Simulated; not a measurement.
# KP, PBE: a self-consistent calculation at fixed positions

Program: an electronic-structure code (development build), plane waves with its own PAW datasets. The cell is a known structure type with other elements put in, then strained and with its atoms displaced. It was generated, and needn't be a real material.

## Input

Lengths are in Å, energies in eV and positions fractional. Keys for the starting density, mixing and convergence are left out.

```yaml
crystal:
  lattice:
    - [0.003052, 2.778227, 2.79893]
    - [2.791708, -0.001849, 2.803831]
    - [2.793217, 2.784638, -0.003359]
  atoms:
    - { symbol: K, position: [0.951959, 0.990788, 0.993391] }
    - { symbol: P, position: [0.533994, 0.503813, 0.45073] }
kpoints:
  mp_grid: { grid: [6, 6, 6], shift: [0.0, 0.0, 0.5] }
magnetization:
  spin_polarized: false
scf:
  occupations: { method: fermi_dirac }
  lower_state_search: "off"
hamiltonian:
  pseudopotentials: { kind: paw }
  xc: pbe
basis:
  ecutwfc: 420
```

## Result

- Free energy: -2290.5332 eV per cell, -1145.2666 eV per atom (its zero depends on the PAW datasets)
- Energy extrapolated to zero smearing: -2290.4667 eV per cell
- Valence electrons: 14
- k-points at the start of the run: 108
- Spin: not polarised

Electrons near each atom are the smooth valence density's integral over a sphere (radii in Å: K 1.40, P 1.39). The spheres may overlap, only waves up to 11 Å⁻¹ are summed, and the values aren't ionic charges.

| Atom | Electrons |
|---|---|
| K 1 | 8.16 |
| P 2 | 4.21 |

Long-wave Fourier components of the smooth valence density, as its integral over the cell times exp(-iG·r), in electrons:

| h k l | d, Å | Re | Im |
|---|---|---|---|
| 0 0 1 | 3.228 | 3.44 | -0.40 |
| 0 1 0 | 3.226 | 3.34 | 0.36 |
| 1 1 1 | 3.223 | 2.93 | 1.96 |
| 1 0 0 | 3.219 | 3.16 | 2.03 |
| 1 1 0 | 2.803 | 5.88 | 1.26 |
| 0 1 1 | 2.791 | 6.06 | 0.89 |
| 1 0 1 | 2.782 | 5.85 | 1.70 |
| 1 2 1 | 1.978 | 2.89 | 1.29 |
| 0 1 -1 | 1.978 | 3.17 | -0.05 |
| 1 0 -1 | 1.977 | 3.04 | 0.59 |
| 1 1 2 | 1.972 | 2.85 | 1.33 |
| 2 1 1 | 1.972 | 2.47 | 1.81 |
| 1 -1 0 | 1.969 | 3.04 | 0.64 |
| 1 2 0 | 1.690 | 1.86 | 0.84 |

This state isn't known to be the ground state.
